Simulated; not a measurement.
# Cs2Ag2Pd4, PBE: a self-consistent calculation at fixed positions

Program: an electronic-structure code (development build), plane waves with its own PAW datasets. The cell is a known structure type with other elements put in, then strained and with its atoms displaced. It was generated, and needn't be a real material.

## Input

Lengths are in Å, energies in eV and positions fractional. Keys for the starting density, mixing and convergence are left out.

```yaml
crystal:
  lattice:
    - [0.040215, 4.0928, -0.056034]
    - [8.767475, -1.958971, -0.103661]
    - [0.078725, 0.072832, -5.368453]
  atoms:
    - { symbol: Cs, position: [0.604145, 0.158978, 0.755228] }
    - { symbol: Cs, position: [0.425323, 0.826463, 0.258532] }
    - { symbol: Ag, position: [0.19962, 0.395021, 0.254768] }
    - { symbol: Ag, position: [0.811164, 0.610595, 0.736171] }
    - { symbol: Pd, position: [0.947013, 0.857212, 0.752918] }
    - { symbol: Pd, position: [0.066, 0.141016, 0.262769] }
    - { symbol: Pd, position: [0.222093, 0.439268, 0.75017] }
    - { symbol: Pd, position: [0.776066, 0.560019, 0.265549] }
kpoints:
  mp_grid: { grid: [5, 2, 4], shift: [0.0, 0.0, 0.0] }
magnetization:
  spin_polarized: false
scf:
  occupations: { method: fermi_dirac, width: 0.0574 }
  lower_state_search: "off"
hamiltonian:
  pseudopotentials: { kind: paw }
  xc: pbe
basis:
  ecutwfc: 420
```

## Result

- Free energy: -54407.9268 eV per cell, -6800.9908 eV per atom (its zero depends on the PAW datasets)
- Energy extrapolated to zero smearing: -54407.9072 eV per cell
- Valence electrons: 128
- k-points at the start of the run: 22
- Spin: not polarised

Electrons near each atom are the smooth valence density's integral over a sphere (radii in Å: Cs 1.40, Ag 1.40, Pd 1.40). The spheres may overlap, only waves up to 11 Å⁻¹ are summed, and the values aren't ionic charges.

| Atom | Electrons |
|---|---|
| Cs 1 | 6.71 |
| Cs 2 | 6.72 |
| Ag 3 | 18.45 |
| Ag 4 | 18.52 |
| Pd 5 | 17.43 |
| Pd 6 | 17.34 |
| Pd 7 | 17.25 |
| Pd 8 | 17.30 |

Long-wave Fourier components of the smooth valence density, as its integral over the cell times exp(-iG·r), in electrons:

| h k l | d, Å | Re | Im |
|---|---|---|---|
| 0 1 0 | 8.784 | -30.6 | 0.90 |
| 0 0 1 | 5.365 | -4.54 | 0.07 |
| 0 1 1 | 4.639 | -20.5 | 0.28 |
| 0 1 -1 | 4.520 | 24.7 | -1.05 |
| 0 2 0 | 4.392 | 16.4 | -0.67 |
| 1 0 0 | 4.002 | 33.1 | -0.66 |
| 1 -1 0 | 3.968 | 31.4 | -0.13 |
| 0 2 1 | 3.448 | -10.4 | 1.93 |
| 1 1 0 | 3.384 | -28.7 | 0.82 |
| 0 2 -1 | 3.351 | 8.39 | 3.26 |
| 1 -2 0 | 3.324 | -33.0 | -0.21 |
| 1 0 1 | 3.259 | -14.7 | 0.45 |
| 1 -1 1 | 3.220 | 14.8 | -0.26 |
| 1 -1 -1 | 3.161 | -17.4 | 2.63 |

This state isn't known to be the ground state.
